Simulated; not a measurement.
# O8P2H4Rb2, r2SCAN: a self-consistent calculation at fixed positions

Program: an electronic-structure code (development build), plane waves with its own PAW datasets. The cell is strained, with displaced atoms. It was generated, and needn't be a real material.

## Input

Lengths are in Å, energies in eV and positions fractional. Keys for the starting density, mixing and convergence are left out.

```yaml
crystal:
  lattice:
    - [-0.058754, 5.369774, 3.611388]
    - [-0.017043, -5.353, 3.58667]
    - [5.443448, -0.029492, -3.655547]
  atoms:
    - { symbol: O, position: [0.275241, 0.039669, 0.04068] }
    - { symbol: O, position: [0.992694, 0.217803, 0.937671] }
    - { symbol: O, position: [0.969647, 0.232457, 0.453271] }
    - { symbol: O, position: [0.790614, 0.525159, 0.560013] }
    - { symbol: P, position: [0.032539, 0.024631, 0.022006] }
    - { symbol: P, position: [0.756443, 0.257815, 0.483056] }
    - { symbol: H, position: [0.306434, 0.920895, 0.924995] }
    - { symbol: H, position: [0.990359, 0.353633, 0.09165] }
    - { symbol: H, position: [0.124587, 0.269107, 0.585186] }
    - { symbol: H, position: [0.683095, 0.529417, 0.407043] }
    - { symbol: Rb, position: [0.489264, 0.490331, 0.000919] }
    - { symbol: Rb, position: [0.243236, 0.770077, 0.488201] }
    - { symbol: O, position: [0.954916, 0.019208, 0.220532] }
    - { symbol: O, position: [0.825376, 0.767375, 0.788944] }
    - { symbol: O, position: [0.490558, 0.052613, 0.27377] }
    - { symbol: O, position: [0.786393, 0.237535, 0.741956] }
kpoints:
  mp_grid: { grid: [4, 4, 4], shift: [0.5, 0.0, 0.0] }
magnetization:
  spin_polarized: false
scf:
  occupations: { method: fermi_dirac }
  lower_state_search: "off"
hamiltonian:
  pseudopotentials: { kind: paw }
  xc: r2scan
basis:
  ecutwfc: 500
```

## Result

- Free energy: -12672.6536 eV per cell, -792.0408 eV per atom (its zero depends on the PAW datasets)
- Energy extrapolated to zero smearing: -12672.6330 eV per cell
- Valence electrons: 80
- k-points at the start of the run: 32
- Spin: not polarised

Electrons near each atom are the smooth valence density's integral over a sphere (radii in Å: O 0.95, P 1.39, H 0.66, Rb 1.40). The spheres may overlap, only waves up to 11 Å⁻¹ are summed, and the values aren't ionic charges.

| Atom | Electrons |
|---|---|
| O 1 | 6.17 |
| O 2 | 5.98 |
| O 3 | 6.17 |
| O 4 | 6.05 |
| P 5 | 9.98 |
| P 6 | 9.55 |
| H 7 | 0.89 |
| H 8 | 0.75 |
| H 9 | 1.03 |
| H 10 | 0.90 |
| Rb 11 | 7.47 |
| Rb 12 | 7.46 |
| O 13 | 5.95 |
| O 14 | 5.99 |
| O 15 | 6.02 |
| O 16 | 5.82 |

Long-wave Fourier components of the smooth valence density, as the integral over the cell of the density times exp(-iG·r), in electrons:

| h k l | d, Å | Re | Im |
|---|---|---|---|
| 0 0 1 | 5.404 | 1.38 | -0.28 |
| 1 -1 0 | 5.361 | 0.24 | -1.56 |
| 1 0 -1 | 5.287 | 8.25 | -12.9 |
| 0 1 -1 | 5.250 | 10.3 | 8.54 |
| 0 1 0 | 5.193 | 10.3 | -12.2 |
| 1 0 0 | 5.190 | 12.7 | 8.12 |
| 1 -1 -1 | 3.821 | 19.0 | 0.31 |
| 1 -1 1 | 3.792 | 19.5 | 0.80 |
| 1 1 -1 | 3.598 | -0.95 | 1.38 |
| 1 0 -2 | 3.117 | 3.19 | -14.3 |
| 0 1 -2 | 3.102 | -11.8 | -4.61 |
| 2 -1 -1 | 3.088 | -14.8 | 3.34 |
| 1 -2 1 | 3.066 | 6.60 | -14.4 |
| 0 1 1 | 3.066 | 4.47 | -13.1 |

This state isn't known to be the ground state.
